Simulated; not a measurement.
# Ta, a composed functional: a self-consistent calculation at fixed positions

Program: an electronic-structure code (development build), plane waves with its own PAW datasets. The system is an isolated atom, molecule or cluster in a periodic box.

## Input

Lengths are in Å, energies in eV and positions fractional. Keys for the starting density, mixing and convergence are left out.

```yaml
crystal:
  lattice:
    - [10.647581, 0.0, 0.0]
    - [0.0, 10.647581, 0.0]
    - [0.0, 0.0, 10.647581]
  atoms:
    - { symbol: Ta, position: [0.5, 0.5, 0.5], spin: 3.0 }
kpoints:
  mp_grid: { grid: [1, 1, 1], shift: [0.0, 0.0, 0.0] }
magnetization:
  spin_polarized: true
scf:
  occupations: { method: fermi_dirac }
hamiltonian:
  pseudopotentials: { kind: paw }
  xc: { exchange: { rpw86: 0.53, rpbe: 0.47 }, correlation: vwn5 }
basis:
  ecutwfc: 420
```

## Result

- Free energy: -10056.3596 eV per cell, -10056.3596 eV per atom (its zero depends on the PAW datasets)
- Energy extrapolated to zero smearing: -10056.3242 eV per cell
- Valence electrons: 13
- k-points at the start of the run: 1 (the crystal's symmetry wasn't imposed)
- Spin: collinear
- Total spin moment of the cell: about 3.0 μB

Electrons near each atom are the smooth valence density's integral over a sphere (radii in Å: Ta 1.40). The spheres may overlap, only waves up to 11 Å⁻¹ are summed, and the values aren't ionic charges. The spin moments are the program's own, from other spheres that don't overlap.

| Atom | Electrons | Spin moment, μB |
|---|---|---|
| Ta 1 | 10.72 | 3.00 |

Long-wave Fourier components of the smooth valence density, as its integral over the cell times exp(-iG·r), in electrons:

| h k l | d, Å | Re | Im |
|---|---|---|---|
| 0 0 1 | 10.648 | -12.1 | 0.00 |
| 0 1 0 | 10.648 | -12.1 | 0.00 |
| 1 0 0 | 10.648 | -12.1 | 0.00 |
| 0 1 1 | 7.529 | 11.3 | 0.00 |
| 0 1 -1 | 7.529 | 11.3 | 0.00 |
| 1 0 1 | 7.529 | 11.3 | 0.00 |
| 1 0 -1 | 7.529 | 11.3 | 0.00 |
| 1 1 0 | 7.529 | 11.3 | 0.00 |
| 1 -1 0 | 7.529 | 11.3 | 0.00 |
| 1 1 1 | 6.147 | -10.7 | 0.00 |
| 1 1 -1 | 6.147 | -10.6 | 0.00 |
| 1 -1 1 | 6.147 | -10.6 | 0.00 |
| 1 -1 -1 | 6.147 | -10.6 | 0.00 |
| 0 0 2 | 5.324 | 10.0 | 0.00 |

This state isn't known to be the ground state.
